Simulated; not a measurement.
# Ge4Mn4Lu4, a composed functional: a self-consistent calculation at fixed positions

Program: an electronic-structure code (development build), plane waves with its own PAW datasets. The cell is a known structure type with other elements put in, then strained and with its atoms displaced. It was generated, and needn't be a real material.

## Input

Lengths are in Å, energies in eV and positions fractional. Keys for the starting density, mixing and convergence are left out.

```yaml
crystal:
  lattice:
    - [6.669586, -0.033769, 0.038188]
    - [-0.021136, 4.169507, 0.01436]
    - [0.04248, 0.025523, 7.45259]
  atoms:
    - { symbol: Ge, position: [0.793896, 0.294562, 0.602166] }
    - { symbol: Ge, position: [0.72684, 0.788054, 0.115776] }
    - { symbol: Ge, position: [0.318458, 0.262295, 0.889846] }
    - { symbol: Ge, position: [0.186929, 0.744709, 0.360306] }
    - { symbol: Mn, position: [0.174831, 0.250281, 0.55924] }
    - { symbol: Mn, position: [0.343259, 0.755558, 0.049342] }
    - { symbol: Mn, position: [0.656249, 0.270736, 0.929659] }
    - { symbol: Mn, position: [0.879487, 0.749214, 0.441369] }
    - { symbol: Lu, position: [0.494391, 0.273206, 0.296724] }
    - { symbol: Lu, position: [0.003856, 0.745462, 0.774284] }
    - { symbol: Lu, position: [0.016375, 0.251985, 0.222444] }
    - { symbol: Lu, position: [0.50232, 0.768432, 0.704892] }
kpoints:
  mp_grid: { grid: [3, 4, 3], shift: [0.5, 0.5, 0.5] }
magnetization:
  spin_polarized: false
scf:
  occupations: { method: fermi_dirac }
  lower_state_search: "off"
hamiltonian:
  pseudopotentials: { kind: paw }
  xc:
    exchange: { pbe: { weight: 1.0, kappa: 0.732, mu: 0.2242 } }
    correlation: pbesol
basis:
  ecutwfc: 420
```

## Result

- Free energy: -91826.9718 eV per cell, -7652.2476 eV per atom (its zero depends on the PAW datasets)
- Energy extrapolated to zero smearing: -91826.6453 eV per cell
- Valence electrons: 216
- k-points at the start of the run: 18
- Spin: not polarised

Electrons near each atom are the smooth valence density's integral over a sphere (radii in Å: Ge 1.40, Mn 1.40, Lu 1.40). The spheres may overlap, only waves up to 11 Å⁻¹ are summed, and the values aren't ionic charges.

| Atom | Electrons |
|---|---|
| Ge 1 | 13.38 |
| Ge 2 | 13.18 |
| Ge 3 | 13.47 |
| Ge 4 | 13.67 |
| Mn 5 | 14.72 |
| Mn 6 | 14.75 |
| Mn 7 | 14.74 |
| Mn 8 | 15.10 |
| Lu 9 | 22.97 |
| Lu 10 | 23.06 |
| Lu 11 | 23.22 |
| Lu 12 | 23.05 |

Long-wave Fourier components of the smooth valence density, as its integral over the cell times exp(-iG·r), in electrons:

| h k l | d, Å | Re | Im |
|---|---|---|---|
| 0 0 1 | 7.452 | -4.80 | -0.66 |
| 1 0 0 | 6.669 | 2.17 | -4.68 |
| 1 0 1 | 4.998 | -23.3 | -5.90 |
| 1 0 -1 | 4.941 | -15.7 | 5.61 |
| 0 1 0 | 4.169 | -4.41 | 0.35 |
| 0 0 2 | 3.726 | -30.0 | 1.94 |
| 0 1 1 | 3.649 | -25.6 | 1.32 |
| 0 1 -1 | 3.628 | 31.6 | 1.38 |
| 1 -1 0 | 3.552 | 1.12 | -8.08 |
| 1 1 0 | 3.519 | -2.35 | 6.65 |
| 2 0 0 | 3.334 | 25.5 | 1.15 |
| 1 0 2 | 3.269 | 9.75 | 1.48 |
| 1 0 -2 | 3.237 | -17.6 | 4.82 |
| 1 -1 1 | 3.206 | -0.71 | -1.43 |

This state isn't known to be the ground state.
